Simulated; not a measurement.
# PtCoF6, PBE +U: a self-consistent calculation at fixed positions

Program: an electronic-structure code (development build), plane waves with its own PAW datasets. The cell is strained, with displaced atoms. It was generated, and needn't be a real material.

## Input

Lengths are in Å, energies in eV and positions fractional. Keys for the starting density, mixing and convergence are left out.

```yaml
crystal:
  lattice:
    - [4.902697, 0.229789, 0.057395]
    - [-2.252346, 4.130886, -0.104246]
    - [-0.079827, -2.910832, 4.91847]
  atoms:
    - { symbol: Pt, position: [0.008123, 0.012163, 0.997476] }
    - { symbol: Co, position: [0.496997, 0.011721, 0.490291] }
    - { symbol: F, position: [0.240808, 0.873551, 0.709838] }
    - { symbol: F, position: [0.898441, 0.204333, 0.801418] }
    - { symbol: F, position: [0.59095, 0.497401, 0.747282] }
    - { symbol: F, position: [0.785232, 0.096107, 0.242932] }
    - { symbol: F, position: [0.157579, 0.940508, 0.250736] }
    - { symbol: F, position: [0.395607, 0.449555, 0.21715] }
kpoints:
  mp_grid: { grid: [4, 5, 4], shift: [0.0, 0.0, 0.5] }
magnetization:
  spin_polarized: true
scf:
  occupations: { method: fermi_dirac }
hamiltonian:
  pseudopotentials: { kind: paw }
  xc: pbe
  hubbard: { projectors: atomic, sites: [{ species: Co, l: d, u_eff: 5.04 }] }
basis:
  ecutwfc: 420
```

## Result

- Free energy: -22492.2139 eV per cell, -2811.5267 eV per atom (its zero depends on the PAW datasets)
- Energy extrapolated to zero smearing: -22492.2139 eV per cell
- Valence electrons: 77
- k-points at the start of the run: 40
- Spin: collinear
- Total spin moment of the cell: about 3.0 μB

Electrons near each atom are the smooth valence density's integral over a sphere (radii in Å: Pt 1.40, Co 1.39, F 0.96). The spheres may overlap, only waves up to 11 Å⁻¹ are summed, and the values aren't ionic charges. The spin moments are the program's own, from other spheres that don't overlap.

| Atom | Electrons | Spin moment, μB |
|---|---|---|
| Pt 1 | 17.87 | 0.03 |
| Co 2 | 16.56 | 2.53 |
| F 3 | 6.72 | 0.03 |
| F 4 | 6.74 | 0.02 |
| F 5 | 6.70 | 0.03 |
| F 6 | 6.82 | 0.01 |
| F 7 | 6.84 | 0.02 |
| F 8 | 6.74 | 0.02 |

Eigenvalues of the Hubbard occupation matrices (spin up; spin down):

- Co 2 3d: 0.99 0.99 1.00 1.00 1.00; 0.05 0.13 0.15 0.99 1.00

Long-wave Fourier components of the smooth valence density, as the integral over the cell of the density times exp(-iG·r), in electrons:

| h k l | d, Å | Re | Im |
|---|---|---|---|
| 0 0 1 | 4.865 | 1.55 | -0.95 |
| 1 0 0 | 4.230 | -0.75 | -3.03 |
| 0 1 -1 | 4.102 | -0.51 | 2.53 |
| 1 -1 0 | 3.881 | 2.62 | -1.43 |
| 1 0 -1 | 3.771 | 30.1 | 0.84 |
| 1 -1 1 | 3.612 | 30.4 | 0.82 |
| 0 1 0 | 3.604 | 29.9 | -6.49 |
| 1 0 1 | 2.818 | 19.3 | 2.37 |
| 0 1 -2 | 2.813 | 13.9 | -1.01 |
| 1 -1 -1 | 2.666 | 18.8 | 8.11 |
| 1 1 -1 | 2.548 | 8.20 | -2.86 |
| 2 -1 0 | 2.443 | -0.69 | 2.87 |
| 0 0 2 | 2.432 | -7.05 | -0.30 |
| 1 0 -2 | 2.430 | 2.68 | -1.98 |

This state isn't known to be the ground state.
